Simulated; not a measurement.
# N7V2P2, a composed functional: a self-consistent calculation at fixed positions

Program: an electronic-structure code (development build), plane waves with its own PAW datasets. The cell is a crystal's, with a point defect. It was generated, and needn't be a real material.

## Input

Lengths are in Å, energies in eV and positions fractional. Keys for the starting density, mixing and convergence are left out.

```yaml
crystal:
  lattice:
    - [2.570899, 3.781897, 0.127977]
    - [2.702044, -3.870155, 0.010938]
    - [-0.166878, -0.09462, -6.149208]
  atoms:
    - { symbol: "N", position: [0.239139, 0.755674, 0.943698] }
    - { symbol: "N", position: [0.754247, 0.248056, 0.447689] }
    - { symbol: "N", position: [0.740185, 0.240252, 0.051847] }
    - { symbol: "N", position: [0.24248, 0.752826, 0.539902] }
    - { symbol: V, position: [0.992578, 0.990746, 0.003779] }
    - { symbol: V, position: [0.998032, 0.98784, 0.505379] }
    - { symbol: "N", position: [0.699785, 0.768693, 0.753109] }
    - { symbol: "N", position: [0.766731, 0.703172, 0.252424] }
    - { symbol: "N", position: [0.234864, 0.285293, 0.752345] }
    - { symbol: P, position: [0.354006, 0.650289, 0.746062] }
    - { symbol: P, position: [0.655485, 0.35067, 0.242263] }
kpoints:
  mp_grid: { grid: [4, 4, 3], shift: [0.0, 0.0, 0.0] }
magnetization:
  spin_polarized: false
scf:
  occupations: { method: tetrahedron }
  lower_state_search: "off"
hamiltonian:
  pseudopotentials: { kind: paw }
  xc: { exchange: rpw86, correlation: lyp }
basis:
  ecutwfc: 420
```

## Result

- Free energy: -10126.9513 eV per cell, -920.6319 eV per atom (its zero depends on the PAW datasets)
- Valence electrons: 71
- k-points at the start of the run: 26
- Spin: not polarised

Electrons near each atom are the smooth valence density's integral over a sphere (radii in Å: N 1.02, V 1.40, P 1.39). The spheres may overlap, only waves up to 11 Å⁻¹ are summed, and the values aren't ionic charges.

| Atom | Electrons |
|---|---|
| N 1 | 5.17 |
| N 2 | 5.20 |
| N 3 | 5.30 |
| N 4 | 5.23 |
| V 5 | 12.67 |
| V 6 | 12.82 |
| N 7 | 5.24 |
| N 8 | 5.13 |
| N 9 | 5.04 |
| P 10 | 9.43 |
| P 11 | 8.56 |

Long-wave Fourier components of the smooth valence density, as its integral over the cell times exp(-iG·r), in electrons:

| h k l | d, Å | Re | Im |
|---|---|---|---|
| 0 0 1 | 6.140 | 0.05 | 4.57 |
| 0 1 0 | 4.409 | 15.7 | 5.60 |
| 1 0 0 | 4.267 | 16.5 | 4.89 |
| 1 -1 0 | 3.823 | 12.2 | 0.14 |
| 0 1 -1 | 3.628 | 4.97 | -1.33 |
| 1 0 -1 | 3.610 | -12.9 | 1.62 |
| 0 1 1 | 3.537 | -4.34 | 0.37 |
| 1 0 1 | 3.407 | 11.7 | -0.48 |
| 1 -1 -1 | 3.293 | 7.62 | -3.84 |
| 1 -1 1 | 3.200 | -7.02 | 4.02 |
| 0 0 2 | 3.070 | 14.1 | -0.28 |
| 1 1 0 | 2.632 | 20.6 | 1.14 |
| 1 0 -2 | 2.568 | 16.1 | -2.15 |
| 0 1 -2 | 2.552 | 17.9 | -1.03 |

This state isn't known to be the ground state.
